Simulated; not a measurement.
# PrTl3, PBE0: a self-consistent calculation at fixed positions

Program: an electronic-structure code (development build), plane waves with its own PAW datasets. The cell is a known structure type with other elements put in, at an estimated volume. It was generated, and needn't be a real material.

## Input

Lengths are in Å, energies in eV and positions fractional. Keys for the starting density, mixing and convergence are left out.

```yaml
crystal:
  lattice:
    - [4.825761, 0.0, 0.0]
    - [0.0, 4.825761, 0.0]
    - [0.0, 0.0, 4.825761]
  atoms:
    - { symbol: Pr, position: [0.0, 0.0, 0.0] }
    - { symbol: Tl, position: [0.0, 0.5, 0.5] }
    - { symbol: Tl, position: [0.5, 0.0, 0.5] }
    - { symbol: Tl, position: [0.5, 0.5, 0.0] }
kpoints:
  mp_grid: { grid: [2, 2, 2], shift: [0, 0, 0] }
magnetization:
  spin_polarized: false
scf:
  occupations: { method: methfessel_paxton, width: 0.0447 }
hamiltonian:
  pseudopotentials: { kind: paw }
  xc: pbe0
basis:
  ecutwfc: 420
```

## Result

The hybrid ran on the mesh above. Its free energy and density were then corrected to a 4×4×4 mesh, by adding the change that a PBE run showed between the two meshes.

- Free energy: -41270.7386 eV per cell, -10317.6846 eV per atom (its zero depends on the PAW datasets)
- Valence electrons: 52
- Spin: not polarised

Electrons near each atom are the smooth valence density's integral over a sphere (radii in Å: Pr 1.40, Tl 1.40). The spheres may overlap, only waves up to 11 Å⁻¹ are summed, and the values aren't ionic charges.

| Atom | Electrons |
|---|---|
| Pr 1 | 10.33 |
| Tl 2 | 11.31 |
| Tl 3 | 11.30 |
| Tl 4 | 11.31 |

Long-wave Fourier components of the smooth valence density, as its integral over the cell times exp(-iG·r), in electrons:

| h k l | d, Å | Re | Im |
|---|---|---|---|
| 0 0 1 | 4.826 | -0.96 | 0.00 |
| 0 1 0 | 4.826 | -1.02 | 0.00 |
| 1 0 0 | 4.826 | -0.93 | 0.00 |
| 0 1 1 | 3.412 | -1.44 | 0.00 |
| 0 1 -1 | 3.412 | -1.44 | 0.00 |
| 1 0 1 | 3.412 | -1.41 | 0.00 |
| 1 0 -1 | 3.412 | -1.41 | 0.00 |
| 1 1 0 | 3.412 | -1.39 | 0.00 |
| 1 -1 0 | 3.412 | -1.39 | 0.00 |
| 1 1 1 | 2.786 | 23.9 | 0.00 |
| 1 1 -1 | 2.786 | 23.9 | 0.00 |
| 1 -1 1 | 2.786 | 23.9 | 0.00 |
| 1 -1 -1 | 2.786 | 23.9 | 0.00 |
| 0 0 2 | 2.413 | 19.5 | 0.00 |

A later search on this cell and these settings reached a lower state, so the state above isn't the ground state.
